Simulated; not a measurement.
# Cu4Yb4Ge4, PBE: a self-consistent calculation at fixed positions

Program: an electronic-structure code (development build), plane waves with its own PAW datasets. The cell is strained, with displaced atoms. It was generated, and needn't be a real material.

## Input

Lengths are in Å, energies in eV and positions fractional. Keys for the starting density, mixing and convergence are left out.

```yaml
crystal:
  lattice:
    - [6.522404, 3.728938, 0.044625]
    - [-2.183809, 3.745695, -0.019694]
    - [2.223021, 3.730345, 7.221038]
  atoms:
    - { symbol: Cu, position: [0.310569, 0.656545, 0.710929] }
    - { symbol: Cu, position: [0.825873, 0.140496, 0.719224] }
    - { symbol: Cu, position: [0.253244, 0.85854, 0.226282] }
    - { symbol: Cu, position: [0.755169, 0.404246, 0.181886] }
    - { symbol: Yb, position: [0.038022, 0.947939, 0.990643] }
    - { symbol: Yb, position: [0.531177, 0.494609, 0.013025] }
    - { symbol: Yb, position: [0.208894, 0.281578, 0.50543] }
    - { symbol: Yb, position: [0.709425, 0.743278, 0.533233] }
    - { symbol: Ge, position: [0.011258, 0.371255, 0.292631] }
    - { symbol: Ge, position: [0.531905, 0.891995, 0.273839] }
    - { symbol: Ge, position: [0.400451, 0.070748, 0.824512] }
    - { symbol: Ge, position: [0.965634, 0.569387, 0.761554] }
kpoints:
  mp_grid: { grid: [3, 4, 3], shift: [0.5, 0.0, 0.0] }
magnetization:
  spin_polarized: false
scf:
  occupations: { method: fermi_dirac }
  lower_state_search: "off"
hamiltonian:
  pseudopotentials: { kind: paw }
  xc: pbe
basis:
  ecutwfc: 420
```

## Result

- Free energy: -98864.4829 eV per cell, -8238.7069 eV per atom (its zero depends on the PAW datasets)
- Energy extrapolated to zero smearing: -98864.1736 eV per cell
- Valence electrons: 228
- k-points at the start of the run: 19
- Spin: not polarised

Electrons near each atom are the smooth valence density's integral over a sphere (radii in Å: Cu 1.40, Yb 1.40, Ge 1.40). The spheres may overlap, only waves up to 11 Å⁻¹ are summed, and the values aren't ionic charges.

| Atom | Electrons |
|---|---|
| Cu 1 | 18.65 |
| Cu 2 | 18.62 |
| Cu 3 | 18.61 |
| Cu 4 | 18.58 |
| Yb 5 | 22.18 |
| Yb 6 | 22.11 |
| Yb 7 | 22.18 |
| Yb 8 | 22.04 |
| Ge 9 | 12.99 |
| Ge 10 | 13.06 |
| Ge 11 | 13.10 |
| Ge 12 | 13.14 |

Long-wave Fourier components of the smooth valence density, as the integral over the cell of the density times exp(-iG·r), in electrons:

| h k l | d, Å | Re | Im |
|---|---|---|---|
| 0 0 1 | 7.208 | 4.14 | 4.95 |
| 1 0 1 | 6.695 | -3.73 | 8.74 |
| 1 0 0 | 6.630 | 4.02 | -4.76 |
| 0 1 0 | 4.162 | -6.51 | 9.12 |
| 0 1 1 | 4.141 | 2.68 | 5.56 |
| 1 0 2 | 4.070 | 12.2 | 5.83 |
| 1 0 -1 | 4.026 | -6.23 | -4.12 |
| 1 -1 0 | 3.769 | 2.99 | 3.69 |
| 2 0 1 | 3.756 | 19.4 | 2.08 |
| 1 1 1 | 3.741 | 28.0 | 1.51 |
| 0 0 2 | 3.604 | -19.5 | -20.4 |
| 1 -1 1 | 3.359 | -20.5 | -35.2 |
| 2 0 2 | 3.347 | 15.6 | -15.1 |
| 1 1 0 | 3.323 | 13.3 | -35.1 |

This state isn't known to be the ground state.
